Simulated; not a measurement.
# Zn2Sb2, PBE with spin-orbit coupling: a self-consistent calculation at fixed positions

Program: an electronic-structure code (development build), plane waves with its own PAW datasets. The cell is a known structure type with other elements put in, at an estimated volume. It was generated, and needn't be a real material.

## Input

Lengths are in Å, energies in eV and positions fractional. Keys for the starting density, mixing and convergence are left out.

```yaml
crystal:
  lattice:
    - [2.067878, 3.581666, 0.0]
    - [-2.067878, 3.581666, 0.0]
    - [0.0, 0.0, 5.672184]
  atoms:
    - { symbol: Zn, position: [0.0, 0.0, 0.0] }
    - { symbol: Zn, position: [0.0, 0.0, 0.5] }
    - { symbol: Sb, position: [0.33333, 0.33334, 0.25] }
    - { symbol: Sb, position: [0.66666, 0.66667, 0.75] }
kpoints:
  mp_grid: { grid: [5, 5, 3], shift: [0.0, 0.0, 0.5] }
magnetization:
  noncollinear: true
  spin_orbit: true
scf:
  occupations: { method: fermi_dirac }
hamiltonian:
  pseudopotentials: { kind: paw_fr }
  xc: pbe
basis:
  ecutwfc: 420
```

## Result

- Free energy: -19611.6287 eV per cell, -4902.9072 eV per atom (its zero depends on the PAW datasets)
- Energy extrapolated to zero smearing: -19611.6153 eV per cell
- Valence electrons: 54
- k-points at the start of the run: 10
- Spin: spinor wavefunctions, with every site's spin moment under 0.01 μB

Electrons near each atom are the smooth valence density's integral over a sphere (radii in Å: Zn 1.40, Sb 1.40). The spheres may overlap, only waves up to 11 Å⁻¹ are summed, and the values aren't ionic charges.

| Atom | Electrons |
|---|---|
| Zn 1 | 11.37 |
| Zn 2 | 11.37 |
| Sb 3 | 13.13 |
| Sb 4 | 13.13 |

Long-wave Fourier components of the smooth valence density, as the integral over the cell of the density times exp(-iG·r), in electrons:

| h k l | d, Å | Re | Im |
|---|---|---|---|
| 0 1 0 | 3.582 | 8.28 | 0.00 |
| 1 0 0 | 3.582 | 8.28 | 0.00 |
| 1 1 0 | 3.582 | 8.28 | 0.00 |
| 0 1 1 | 3.028 | -15.5 | 0.00 |
| 0 1 -1 | 3.028 | 15.5 | 0.00 |
| 1 0 1 | 3.028 | -15.5 | 0.00 |
| 1 0 -1 | 3.028 | 15.5 | 0.00 |
| 1 1 1 | 3.028 | 15.5 | 0.00 |
| 1 1 -1 | 3.028 | -15.5 | 0.00 |
| 0 0 2 | 2.836 | -0.56 | 0.00 |
| 0 1 2 | 2.223 | 20.4 | 0.00 |
| 0 1 -2 | 2.223 | 20.4 | 0.00 |
| 1 0 2 | 2.223 | 20.4 | 0.00 |
| 1 0 -2 | 2.223 | 20.4 | 0.00 |

This state isn't known to be the ground state.
